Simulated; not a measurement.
# K4Sb4O12, r2SCAN: a self-consistent calculation at fixed positions

Program: an electronic-structure code (development build), plane waves with its own PAW datasets. The cell is a slab in vacuum. It was generated, and needn't be a real material.

## Input

Lengths are in Å, energies in eV and positions fractional. Keys for the starting density, mixing and convergence are left out.

```yaml
crystal:
  lattice:
    - [5.361169, 0.0, 0.0]
    - [2.645999, -4.678053, 0.0]
    - [0.0, 0.0, 25.035808]
  atoms:
    - { symbol: K, position: [0.865753, 0.852906, 0.161088] }
    - { symbol: K, position: [0.17964, 0.203153, 0.406609] }
    - { symbol: K, position: [0.521454, 0.538043, 0.128075] }
    - { symbol: K, position: [0.853385, 0.866488, 0.37197] }
    - { symbol: Sb, position: [0.869335, 0.861823, 0.018845] }
    - { symbol: Sb, position: [0.186322, 0.20704, 0.262914] }
    - { symbol: Sb, position: [0.188147, 0.198137, 0.022619] }
    - { symbol: Sb, position: [0.510757, 0.530778, 0.273179] }
    - { symbol: O, position: [0.847495, 0.183088, 0.059649] }
    - { symbol: O, position: [0.177182, 0.514348, 0.30605] }
    - { symbol: O, position: [0.159074, 0.55536, 0.061005] }
    - { symbol: O, position: [0.49459, 0.906966, 0.30933] }
    - { symbol: O, position: [0.577914, 0.862816, 0.062669] }
    - { symbol: O, position: [0.892889, 0.197108, 0.303244] }
    - { symbol: O, position: [0.534622, 0.22598, 0.229181] }
    - { symbol: O, position: [0.842347, 0.576695, 0.473351] }
    - { symbol: O, position: [0.207738, 0.844536, 0.229982] }
    - { symbol: O, position: [0.544813, 0.174456, 0.473538] }
    - { symbol: O, position: [0.81257, 0.563549, 0.22956] }
    - { symbol: O, position: [0.142111, 0.891216, 0.471889] }
kpoints:
  mp_grid: { grid: [4, 4, 1], shift: [0.0, 0.5, 0.0] }
magnetization:
  spin_polarized: false
scf:
  occupations: { method: methfessel_paxton, width: 0.2126 }
  lower_state_search: "off"
hamiltonian:
  pseudopotentials: { kind: paw }
  xc: r2scan
basis:
  ecutwfc: 500
```

## Result

- Free energy: -38971.3817 eV per cell, -1948.5691 eV per atom (its zero depends on the PAW datasets)
- Energy extrapolated to zero smearing: -38971.3730 eV per cell
- Valence electrons: 168
- k-points at the start of the run: 8
- Spin: not polarised

Electrons near each atom are the smooth valence density's integral over a sphere (radii in Å: K 1.40, Sb 1.40, O 0.95). The spheres may overlap, only waves up to 11 Å⁻¹ are summed, and the values aren't ionic charges.

| Atom | Electrons |
|---|---|
| K 1 | 7.93 |
| K 2 | 7.92 |
| K 3 | 7.90 |
| K 4 | 7.92 |
| Sb 5 | 13.71 |
| Sb 6 | 13.80 |
| Sb 7 | 13.08 |
| Sb 8 | 13.71 |
| O 9 | 5.73 |
| O 10 | 5.78 |
| O 11 | 5.76 |
| O 12 | 5.70 |
| O 13 | 5.73 |
| O 14 | 5.79 |
| O 15 | 5.76 |
| O 16 | 5.13 |
| O 17 | 5.75 |
| O 18 | 5.13 |
| O 19 | 5.71 |
| O 20 | 5.15 |

Long-wave Fourier components of the smooth valence density, as the integral over the cell of the density times exp(-iG·r), in electrons:

| h k l | d, Å | Re | Im |
|---|---|---|---|
| 0 0 1 | 25.036 | 18.2 | -103 |
| 0 0 2 | 12.518 | -2.46 | -0.33 |
| 0 0 3 | 8.345 | 28.2 | -3.77 |
| 0 0 4 | 6.259 | 51.4 | -27.4 |
| 0 0 5 | 5.007 | -6.82 | -55.5 |
| 0 1 0 | 4.678 | 9.32 | -3.33 |
| 1 0 0 | 4.666 | 12.0 | -2.98 |
| 1 1 0 | 4.637 | -10.8 | 2.94 |
| 0 1 1 | 4.598 | 0.39 | 8.00 |
| 0 1 -1 | 4.598 | 6.35 | 1.68 |
| 1 0 1 | 4.587 | 1.34 | 6.15 |
| 1 0 -1 | 4.587 | 9.34 | 2.90 |
| 1 1 1 | 4.559 | -4.78 | 6.92 |
| 1 1 -1 | 4.559 | 2.03 | 6.61 |

This state isn't known to be the ground state.
